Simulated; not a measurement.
# Co2Cl4, r2SCAN: a self-consistent calculation at fixed positions

Program: an electronic-structure code (development build), plane waves with its own PAW datasets. The cell is a known structure type with other elements put in, at an estimated volume. It was generated, and needn't be a real material.

## Input

Lengths are in Å, energies in eV and positions fractional. Keys for the starting density, mixing and convergence are left out.

```yaml
crystal:
  lattice:
    - [5.93643596, 0.0, 0.0]
    - [0.0, 5.93643596, 0.0]
    - [0.0, 0.0, 4.02025299]
  atoms:
    - { symbol: Co, position: [0.0, 0.0, 0.0] }
    - { symbol: Co, position: [0.5, 0.5, 0.5] }
    - { symbol: Cl, position: [0.306, 0.306, 0.0] }
    - { symbol: Cl, position: [0.194, 0.806, 0.5] }
    - { symbol: Cl, position: [0.694, 0.694, 0.0] }
    - { symbol: Cl, position: [0.806, 0.194, 0.5] }
kpoints:
  mp_grid: { grid: [3, 3, 5], shift: [0.0, 0.0, 0.5] }
magnetization:
  spin_polarized: false
scf:
  occupations: { method: fermi_dirac, width: 0.0415 }
  lower_state_search: "off"
hamiltonian:
  pseudopotentials: { kind: paw }
  xc: r2scan
basis:
  ecutwfc: 500
```

## Result

- Free energy: -14598.7338 eV per cell, -2433.1223 eV per atom (its zero depends on the PAW datasets)
- Energy extrapolated to zero smearing: -14598.7137 eV per cell
- Valence electrons: 62
- k-points at the start of the run: 9
- Spin: not polarised

Electrons near each atom are the smooth valence density's integral over a sphere (radii in Å: Co 1.39, Cl 1.28). The spheres may overlap, only waves up to 11 Å⁻¹ are summed, and the values aren't ionic charges.

| Atom | Electrons |
|---|---|
| Co 1 | 15.87 |
| Co 2 | 15.87 |
| Cl 3 | 6.14 |
| Cl 4 | 6.14 |
| Cl 5 | 6.14 |
| Cl 6 | 6.14 |

Long-wave Fourier components of the smooth valence density, as its integral over the cell times exp(-iG·r), in electrons:

| h k l | d, Å | Re | Im |
|---|---|---|---|
| 1 1 0 | 4.198 | 30.5 | 0.00 |
| 1 -1 0 | 4.198 | 30.5 | 0.00 |
| 0 1 1 | 3.329 | 20.6 | 0.00 |
| 0 1 -1 | 3.329 | 20.6 | 0.00 |
| 1 0 1 | 3.329 | 20.6 | 0.00 |
| 1 0 -1 | 3.329 | 20.6 | 0.00 |
| 0 2 0 | 2.968 | 14.5 | 0.00 |
| 2 0 0 | 2.968 | 14.5 | 0.00 |
| 1 1 1 | 2.904 | -11.6 | 0.00 |
| 1 1 -1 | 2.904 | -11.6 | 0.00 |
| 1 -1 1 | 2.904 | 11.6 | 0.00 |
| 1 -1 -1 | 2.904 | 11.6 | 0.00 |
| 1 2 0 | 2.655 | 6.92 | 0.00 |
| 1 -2 0 | 2.655 | -6.92 | 0.00 |

This state isn't known to be the ground state.
